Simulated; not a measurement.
# H2TiFe2O4Tm4, PBE: a self-consistent calculation at fixed positions

Program: an electronic-structure code (development build), plane waves with its own PAW datasets. The cell is a stack of two films. It was generated, and needn't be a real material.

## Input

Lengths are in Å, energies in eV and positions fractional. Keys for the starting density, mixing and convergence are left out.

```yaml
crystal:
  lattice:
    - [3.189383, 0.120884, 0.031283]
    - [-0.20455, -3.39447, 0.15565]
    - [0.14678, -0.734716, 16.14946]
  atoms:
    - { symbol: H, position: [0.741114, 0.950867, 0.030483] }
    - { symbol: H, position: [0.270169, 0.386925, 0.026855] }
    - { symbol: Ti, position: [0.280578, 0.92905, 0.108853] }
    - { symbol: Fe, position: [0.043892, 0.430582, 0.225931] }
    - { symbol: Fe, position: [0.618859, 0.940273, 0.637239] }
    - { symbol: O, position: [0.108698, 0.930838, 0.430668] }
    - { symbol: O, position: [0.59912, 0.428812, 0.842416] }
    - { symbol: O, position: [0.616104, 0.434966, 0.423386] }
    - { symbol: O, position: [0.099569, 0.975067, 0.836725] }
    - { symbol: Tm, position: [0.640773, 0.934308, 0.360776] }
    - { symbol: Tm, position: [0.095082, 0.450201, 0.773975] }
    - { symbol: Tm, position: [0.09101, 0.462998, 0.492853] }
    - { symbol: Tm, position: [0.577636, 0.910507, 0.915548] }
kpoints:
  mp_grid: { grid: [6, 5, 2], shift: [0.0, 0.5, 0.5] }
magnetization:
  spin_polarized: false
scf:
  occupations: { method: fermi_dirac }
  lower_state_search: "off"
hamiltonian:
  pseudopotentials: { kind: paw }
  xc: pbe
basis:
  ecutwfc: 420
```

## Result

- Free energy: -65403.8248 eV per cell, -5031.0634 eV per atom (its zero depends on the PAW datasets)
- Energy extrapolated to zero smearing: -65403.0969 eV per cell
- Valence electrons: 162
- k-points at the start of the run: 30
- Spin: not polarised

Electrons near each atom are the smooth valence density's integral over a sphere (radii in Å: H 0.66, Ti 1.40, Fe 1.40, O 0.95, Tm 1.40). The spheres may overlap, only waves up to 11 Å⁻¹ are summed, and the values aren't ionic charges.

| Atom | Electrons |
|---|---|
| H 1 | 0.70 |
| H 2 | 0.62 |
| Ti 3 | 10.67 |
| Fe 4 | 15.28 |
| Fe 5 | 15.12 |
| O 6 | 6.12 |
| O 7 | 6.02 |
| O 8 | 6.07 |
| O 9 | 6.03 |
| Tm 10 | 22.13 |
| Tm 11 | 22.20 |
| Tm 12 | 22.23 |
| Tm 13 | 21.69 |

Long-wave Fourier components of the smooth valence density, as its integral over the cell times exp(-iG·r), in electrons:

| h k l | d, Å | Re | Im |
|---|---|---|---|
| 0 0 1 | 16.095 | -15.4 | 8.82 |
| 0 0 2 | 8.047 | -3.27 | 36.8 |
| 0 0 3 | 5.365 | -21.9 | -9.50 |
| 0 0 4 | 4.024 | -11.4 | 10.8 |
| 0 1 0 | 3.373 | 5.16 | 7.93 |
| 0 1 1 | 3.365 | 13.3 | 0.18 |
| 0 1 -1 | 3.242 | 12.5 | 8.23 |
| 0 1 2 | 3.219 | 7.88 | 15.7 |
| 0 0 5 | 3.219 | 1.90 | -3.15 |
| 1 0 0 | 3.176 | 3.63 | -0.15 |
| 1 0 1 | 3.131 | -10.8 | -8.65 |
| 1 0 -1 | 3.100 | -12.4 | -2.05 |
| 0 1 -2 | 3.013 | 17.5 | 2.70 |
| 0 1 3 | 2.983 | 38.6 | 28.0 |

This state isn't known to be the ground state.
